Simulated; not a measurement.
# CoV2O6, r2SCAN +U: a self-consistent calculation at fixed positions

Program: an electronic-structure code (development build), plane waves with its own PAW datasets. The cell is strained, with displaced atoms. It was generated, and needn't be a real material.

## Input

Lengths are in Å, energies in eV and positions fractional. Keys for the starting density, mixing and convergence are left out.

```yaml
crystal:
  lattice:
    - [0.062441, 3.546964, -0.006685]
    - [4.606231, -1.691105, 0.117441]
    - [2.286852, 0.055065, -6.016571]
  atoms:
    - { symbol: Co, position: [0.008516, 0.037113, 0.018585] }
    - { symbol: V, position: [0.844657, 0.577203, 0.640981] }
    - { symbol: V, position: [0.15834, 0.398765, 0.342649] }
    - { symbol: O, position: [0.687828, 0.324233, 0.892701] }
    - { symbol: O, position: [0.418999, 0.717513, 0.093668] }
    - { symbol: O, position: [0.993998, 0.961388, 0.712402] }
    - { symbol: O, position: [0.033395, 0.043843, 0.264208] }
    - { symbol: O, position: [0.709141, 0.404884, 0.432241] }
    - { symbol: O, position: [0.358989, 0.652806, 0.542066] }
kpoints:
  mp_grid: { grid: [5, 4, 3], shift: [0.0, 0.5, 0.0] }
magnetization:
  spin_polarized: true
scf:
  occupations: { method: methfessel_paxton, width: 0.0351 }
hamiltonian:
  pseudopotentials: { kind: paw }
  xc: r2scan
  hubbard:
    projectors: all-electron-ortho-atomic
    sites:
      - { species: Co, l: d, u_eff: 4.71 }
      - { species: V, l: d, u_eff: 5.79 }
basis:
  ecutwfc: 500
```

## Result

- Free energy: -14365.2691 eV per cell, -1596.1410 eV per atom (its zero depends on the PAW datasets)
- Energy extrapolated to zero smearing: -14365.2691 eV per cell
- Valence electrons: 79
- k-points at the start of the run: 30
- Spin: collinear
- Total spin moment of the cell: about 3.0 μB

Electrons near each atom are the smooth valence density's integral over a sphere (radii in Å: Co 1.39, V 1.40, O 0.95). The spheres may overlap, only waves up to 11 Å⁻¹ are summed, and the values aren't ionic charges. The spin moments are the program's own, from other spheres that don't overlap.

| Atom | Electrons | Spin moment, μB |
|---|---|---|
| Co 1 | 17.20 | 2.62 |
| V 2 | 14.09 | -0.63 |
| V 3 | 13.51 | -0.78 |
| O 4 | 5.80 | 0.16 |
| O 5 | 5.66 | 0.28 |
| O 6 | 5.50 | 0.73 |
| O 7 | 5.89 | 0.39 |
| O 8 | 5.98 | 0.06 |
| O 9 | 5.85 | 0.05 |

Long-wave Fourier components of the smooth valence density, as the integral over the cell of the density times exp(-iG·r), in electrons:

| h k l | d, Å | Re | Im |
|---|---|---|---|
| 0 0 1 | 6.071 | -1.25 | -3.12 |
| 0 1 0 | 4.374 | -3.76 | -2.81 |
| 0 1 1 | 4.287 | 18.0 | -5.72 |
| 1 0 0 | 3.322 | 21.5 | 1.39 |
| 1 -1 0 | 3.250 | 13.9 | 2.74 |
| 0 1 -1 | 3.095 | 29.3 | -1.83 |
| 1 0 1 | 3.090 | -8.72 | -1.11 |
| 0 0 2 | 3.035 | 8.40 | -3.25 |
| 1 -1 -1 | 3.018 | -5.99 | 7.17 |
| 0 1 2 | 3.004 | 22.0 | -4.62 |
| 1 0 -1 | 2.766 | 17.1 | 0.54 |
| 1 -1 1 | 2.734 | 24.8 | 0.04 |
| 1 0 2 | 2.403 | -1.43 | -0.63 |
| 1 -1 -2 | 2.363 | 2.89 | 6.67 |

This state isn't known to be the ground state.
